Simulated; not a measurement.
# CuO6TeBa2, a composed functional +U: a self-consistent calculation at fixed positions

Program: an electronic-structure code (development build), plane waves with its own PAW datasets. The cell is strained, with displaced atoms. It was generated, and needn't be a real material.

## Input

Lengths are in Å, energies in eV and positions fractional. Keys for the starting density, mixing and convergence are left out.

```yaml
crystal:
  lattice:
    - [0.011014, 5.697198, 0.023126]
    - [5.710417, 0.011014, -0.017366]
    - [2.87414, 2.83623, -4.377972]
  atoms:
    - { symbol: Cu, position: [0.962748, 0.015223, 0.042384] }
    - { symbol: O, position: [0.250817, 0.2822, 0.994811] }
    - { symbol: O, position: [0.231988, 0.727645, 0.007681] }
    - { symbol: O, position: [0.684912, 0.734316, 0.007394] }
    - { symbol: O, position: [0.735665, 0.294151, 0.99477] }
    - { symbol: Te, position: [0.483179, 0.496201, 0.014615] }
    - { symbol: O, position: [0.287776, 0.262506, 0.437676] }
    - { symbol: O, position: [0.74081, 0.743846, 0.509423] }
    - { symbol: Ba, position: [0.723607, 0.172686, 0.558942] }
    - { symbol: Ba, position: [0.301434, 0.721159, 0.495623] }
kpoints:
  mp_grid: { grid: [4, 4, 4], shift: [0.0, 0.0, 0.0] }
magnetization:
  spin_polarized: false
scf:
  occupations: { method: tetrahedron }
  lower_state_search: "off"
hamiltonian:
  pseudopotentials: { kind: paw }
  xc: { exchange: { rpbe: 0.62, pbe: 0.38 }, correlation: lyp }
  hubbard:
    projectors: all-electron-ortho-atomic
    sites: [{ species: Cu, l: d, u_eff: 5.81 }]
basis:
  ecutwfc: 420
```

## Result

- Free energy: -28925.4213 eV per cell, -2892.5421 eV per atom (its zero depends on the PAW datasets)
- Valence electrons: 91
- k-points at the start of the run: 36
- Spin: not polarised

Electrons near each atom are the smooth valence density's integral over a sphere (radii in Å: Cu 1.40, O 0.95, Te 1.40, Ba 1.40). The spheres may overlap, only waves up to 11 Å⁻¹ are summed, and the values aren't ionic charges.

| Atom | Electrons |
|---|---|
| Cu 1 | 18.45 |
| O 2 | 5.76 |
| O 3 | 5.68 |
| O 4 | 5.89 |
| O 5 | 5.80 |
| Te 6 | 15.84 |
| O 7 | 5.78 |
| O 8 | 5.65 |
| Ba 9 | 7.42 |
| Ba 10 | 7.44 |

Eigenvalues of the Hubbard occupation matrices (for one spin):

- Cu 1 3d: 0.87 0.96 1.00 1.00 1.00

Long-wave Fourier components of the smooth valence density, as its integral over the cell times exp(-iG·r), in electrons:

| h k l | d, Å | Re | Im |
|---|---|---|---|
| 0 1 1 | 4.797 | -0.76 | -5.02 |
| 1 0 0 | 4.794 | -2.49 | 2.53 |
| 0 1 0 | 4.771 | 1.74 | -0.99 |
| 1 0 1 | 4.758 | 2.19 | -1.28 |
| 0 0 1 | 4.381 | 27.4 | -5.37 |
| 1 1 1 | 4.041 | 27.7 | -3.06 |
| 1 -1 0 | 4.025 | 27.1 | 10.5 |
| 1 -1 -1 | 2.979 | 18.8 | 11.0 |
| 1 1 0 | 2.972 | 20.9 | 4.74 |
| 1 1 2 | 2.968 | 20.8 | -9.62 |
| 1 -1 1 | 2.949 | 20.2 | -2.92 |
| 0 2 1 | 2.855 | 19.1 | -0.50 |
| 2 0 1 | 2.849 | 20.9 | -3.03 |
| 1 0 -1 | 2.607 | 7.52 | 4.11 |

This state isn't known to be the ground state.
